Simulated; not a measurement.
# Sr2Li2O4H8, r2SCAN: a self-consistent calculation at fixed positions

Program: an electronic-structure code (development build), plane waves with its own PAW datasets. The cell is a known structure type with other elements put in, at an estimated volume. It was generated, and needn't be a real material.

## Input

Lengths are in Å, energies in eV and positions fractional. Keys for the starting density, mixing and convergence are left out.

```yaml
crystal:
  lattice:
    - [5.18487, 0.0, 0.0]
    - [2.53937, 5.988202, 0.0]
    - [1.068517, 2.936857, 5.842761]
  atoms:
    - { symbol: Sr, position: [0.25309, 0.13252, 0.22338] }
    - { symbol: Sr, position: [0.74691, 0.86748, 0.77662] }
    - { symbol: Li, position: [0.297, 0.406, 0.48] }
    - { symbol: Li, position: [0.703, 0.594, 0.52] }
    - { symbol: O, position: [0.985, 0.7067, 0.308] }
    - { symbol: O, position: [0.015, 0.2933, 0.692] }
    - { symbol: O, position: [0.606, 0.4825, 0.3072] }
    - { symbol: O, position: [0.394, 0.5175, 0.6928] }
    - { symbol: H, position: [0.979161, 0.710554, 0.167861] }
    - { symbol: H, position: [0.020839, 0.289446, 0.832139] }
    - { symbol: H, position: [0.071801, 0.81468, 0.287168] }
    - { symbol: H, position: [0.928199, 0.18532, 0.712832] }
    - { symbol: H, position: [0.564661, 0.62891, 0.172618] }
    - { symbol: H, position: [0.435339, 0.37109, 0.827382] }
    - { symbol: H, position: [0.72709, 0.363156, 0.263887] }
    - { symbol: H, position: [0.27291, 0.636844, 0.736113] }
kpoints:
  mp_grid: { grid: [4, 4, 3], shift: [0.5, 0.0, 0.0] }
magnetization:
  spin_polarized: false
scf:
  occupations: { method: fermi_dirac, width: 0.0534 }
  lower_state_search: "off"
hamiltonian:
  pseudopotentials: { kind: paw }
  xc: r2scan
basis:
  ecutwfc: 500
```

## Result

- Free energy: -9918.4849 eV per cell, -619.9053 eV per atom (its zero depends on the PAW datasets)
- Energy extrapolated to zero smearing: -9918.4492 eV per cell
- Valence electrons: 58
- k-points at the start of the run: 24
- Spin: not polarised

Electrons near each atom are the smooth valence density's integral over a sphere (radii in Å: Sr 1.40, Li 1.40, O 0.95, H 0.66). The spheres may overlap, only waves up to 11 Å⁻¹ are summed, and the values aren't ionic charges.

| Atom | Electrons |
|---|---|
| Sr 1 | 8.07 |
| Sr 2 | 8.07 |
| Li 3 | 3.67 |
| Li 4 | 3.67 |
| O 5 | 6.14 |
| O 6 | 6.14 |
| O 7 | 6.14 |
| O 8 | 6.14 |
| H 9 | 1.19 |
| H 10 | 1.19 |
| H 11 | 1.19 |
| H 12 | 1.19 |
| H 13 | 1.20 |
| H 14 | 1.20 |
| H 15 | 1.19 |
| H 16 | 1.19 |

Long-wave Fourier components of the smooth valence density, as its integral over the cell times exp(-iG·r), in electrons:

| h k l | d, Å | Re | Im |
|---|---|---|---|
| 0 0 1 | 5.843 | -9.09 | 0.00 |
| 0 1 0 | 5.350 | -9.70 | 0.00 |
| 0 1 1 | 5.308 | 9.82 | 0.00 |
| 1 0 0 | 4.772 | 1.78 | 0.00 |
| 1 1 0 | 4.447 | -3.71 | 0.00 |
| 1 1 1 | 4.339 | -6.11 | 0.00 |
| 1 0 -1 | 3.747 | 3.98 | 0.00 |
| 1 0 1 | 3.646 | -3.27 | 0.00 |
| 0 1 -1 | 3.280 | 6.31 | 0.00 |
| 0 1 2 | 3.251 | -5.65 | 0.00 |
| 1 2 1 | 3.148 | 1.33 | 0.00 |
| 1 -1 -1 | 3.076 | 19.6 | 0.00 |
| 1 1 -1 | 3.063 | 0.12 | 0.00 |
| 1 -1 0 | 3.055 | 14.4 | 0.00 |

This state isn't known to be the ground state.
